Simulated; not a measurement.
# Nd2Cu2Si2, r2SCAN: a self-consistent calculation at fixed positions

Program: an electronic-structure code (development build), plane waves with its own PAW datasets. The cell matches entry 1542215 of the Crystallography Open Database, at 0.981 times its volume per atom.

## Input

Lengths are in Å, energies in eV and positions fractional. Keys for the starting density, mixing and convergence are left out.

```yaml
crystal:
  lattice:
    - [4.18285617, 0.0, 0.0]
    - [-2.09142808, 3.62246273, 0.0]
    - [0.0, 0.0, 7.77156792]
  atoms:
    - { symbol: Nd, position: [0.0, 0.0, 0.0], spin: 3.0 }
    - { symbol: Nd, position: [0.0, 0.0, 0.5], spin: -3.0 }
    - { symbol: Cu, position: [0.3333, 0.6667, 0.25], spin: 1.0 }
    - { symbol: Cu, position: [0.6666, 0.3333, 0.75], spin: -1.0 }
    - { symbol: Si, position: [0.3333, 0.6667, 0.75], spin: 0.0 }
    - { symbol: Si, position: [0.6666, 0.3333, 0.25], spin: 0.0 }
kpoints:
  mp_grid: { grid: [5, 5, 3], shift: [0.0, 0.0, 0.0] }
magnetization:
  spin_polarized: true
scf:
  occupations: { method: fermi_dirac }
hamiltonian:
  pseudopotentials: { kind: paw }
  xc: r2scan
basis:
  ecutwfc: 500
```

## Result

- Free energy: -29235.1033 eV per cell, -4872.5172 eV per atom (its zero depends on the PAW datasets)
- Energy extrapolated to zero smearing: -29235.0708 eV per cell
- Valence electrons: 74
- k-points at the start of the run: 38
- Spin: collinear
- Total spin moment of the cell: about 0.0 μB

Electrons near each atom are the smooth valence density's integral over a sphere (radii in Å: Nd 1.40, Cu 1.40, Si 1.40). The spheres may overlap, only waves up to 11 Å⁻¹ are summed, and the values aren't ionic charges. The spin moments are the program's own, from other spheres that don't overlap.

| Atom | Electrons | Spin moment, μB |
|---|---|---|
| Nd 1 | 11.50 | 3.12 |
| Nd 2 | 11.50 | -3.12 |
| Cu 3 | 18.78 | 0.00 |
| Cu 4 | 18.78 | 0.00 |
| Si 5 | 3.49 | 0.00 |
| Si 6 | 3.49 | 0.00 |

Long-wave Fourier components of the smooth valence density, as its integral over the cell times exp(-iG·r), in electrons:

| h k l | d, Å | Re | Im |
|---|---|---|---|
| 0 0 2 | 3.886 | -19.0 | 0.00 |
| 0 1 0 | 3.623 | -1.44 | 0.00 |
| 1 0 0 | 3.623 | -1.45 | -0.01 |
| 1 -1 0 | 3.623 | -1.45 | -0.01 |
| 0 1 1 | 3.283 | 23.8 | 0.00 |
| 0 1 -1 | 3.283 | -23.8 | 0.00 |
| 1 0 1 | 3.283 | -23.8 | -0.01 |
| 1 0 -1 | 3.283 | 23.8 | 0.01 |
| 1 -1 1 | 3.283 | 23.8 | 0.01 |
| 1 -1 -1 | 3.283 | -23.8 | -0.01 |
| 0 1 2 | 2.650 | 25.4 | 0.00 |
| 0 1 -2 | 2.650 | 25.4 | 0.00 |
| 1 0 2 | 2.650 | 25.4 | 0.00 |
| 1 0 -2 | 2.650 | 25.4 | 0.00 |

This state isn't known to be the ground state. An open f shell has many self-consistent states, and a run often ends in a higher one.
